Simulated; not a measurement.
# K2Nd2S4, PBE: a self-consistent calculation at fixed positions

Program: an electronic-structure code (development build), plane waves with its own PAW datasets. The cell is strained, with displaced atoms. It was generated, and needn't be a real material.

## Input

Lengths are in Å, energies in eV and positions fractional. Keys for the starting density, mixing and convergence are left out.

```yaml
crystal:
  lattice:
    - [6.490846, 3.767621, -0.012677]
    - [-2.108849, 3.672763, -0.018176]
    - [-2.131411, 1.174423, 7.23452]
  atoms:
    - { symbol: K, position: [0.012726, 0.020524, 0.028695] }
    - { symbol: K, position: [0.501328, 0.490916, 0.972163] }
    - { symbol: Nd, position: [0.265316, 0.266221, 0.497289] }
    - { symbol: Nd, position: [0.75368, 0.743198, 0.499703] }
    - { symbol: S, position: [0.1539, 0.633877, 0.711699] }
    - { symbol: S, position: [0.627375, 0.158334, 0.698081] }
    - { symbol: S, position: [0.387132, 0.86094, 0.291195] }
    - { symbol: S, position: [0.867669, 0.345933, 0.270228] }
kpoints:
  mp_grid: { grid: [3, 5, 3], shift: [0.0, 0.5, 0.0] }
magnetization:
  spin_polarized: false
scf:
  occupations: { method: fermi_dirac }
  lower_state_search: "off"
hamiltonian:
  pseudopotentials: { kind: paw }
  xc: pbe
basis:
  ecutwfc: 420
```

## Result

- Free energy: -21356.7723 eV per cell, -2669.5965 eV per atom (its zero depends on the PAW datasets)
- Energy extrapolated to zero smearing: -21356.1177 eV per cell
- Valence electrons: 70
- k-points at the start of the run: 23
- Spin: not polarised

Electrons near each atom are the smooth valence density's integral over a sphere (radii in Å: K 1.40, Nd 1.40, S 1.32). The spheres may overlap, only waves up to 11 Å⁻¹ are summed, and the values aren't ionic charges.

| Atom | Electrons |
|---|---|
| K 1 | 7.86 |
| K 2 | 7.86 |
| Nd 3 | 11.45 |
| Nd 4 | 11.42 |
| S 5 | 5.31 |
| S 6 | 5.36 |
| S 7 | 5.33 |
| S 8 | 5.30 |

Long-wave Fourier components of the smooth valence density, as its integral over the cell times exp(-iG·r), in electrons:

| h k l | d, Å | Re | Im |
|---|---|---|---|
| 1 0 0 | 7.391 | -2.05 | -0.62 |
| 0 0 1 | 7.241 | -13.3 | -0.51 |
| 1 0 -1 | 5.689 | 0.86 | 2.43 |
| 1 0 1 | 4.775 | 2.41 | -2.93 |
| 0 1 0 | 4.074 | -1.53 | -1.76 |
| 0 1 1 | 4.055 | 0.56 | -4.15 |
| 2 0 0 | 3.696 | -5.48 | 1.06 |
| 1 1 0 | 3.649 | -1.67 | 0.39 |
| 1 -1 -1 | 3.626 | -2.42 | 0.30 |
| 0 0 2 | 3.621 | 14.6 | -0.91 |
| 2 0 -1 | 3.550 | 14.1 | -0.94 |
| 1 0 -2 | 3.500 | -1.14 | 3.84 |
| 1 -1 0 | 3.492 | 13.5 | 0.24 |
| 1 1 1 | 3.489 | 12.8 | -2.01 |

This state isn't known to be the ground state.
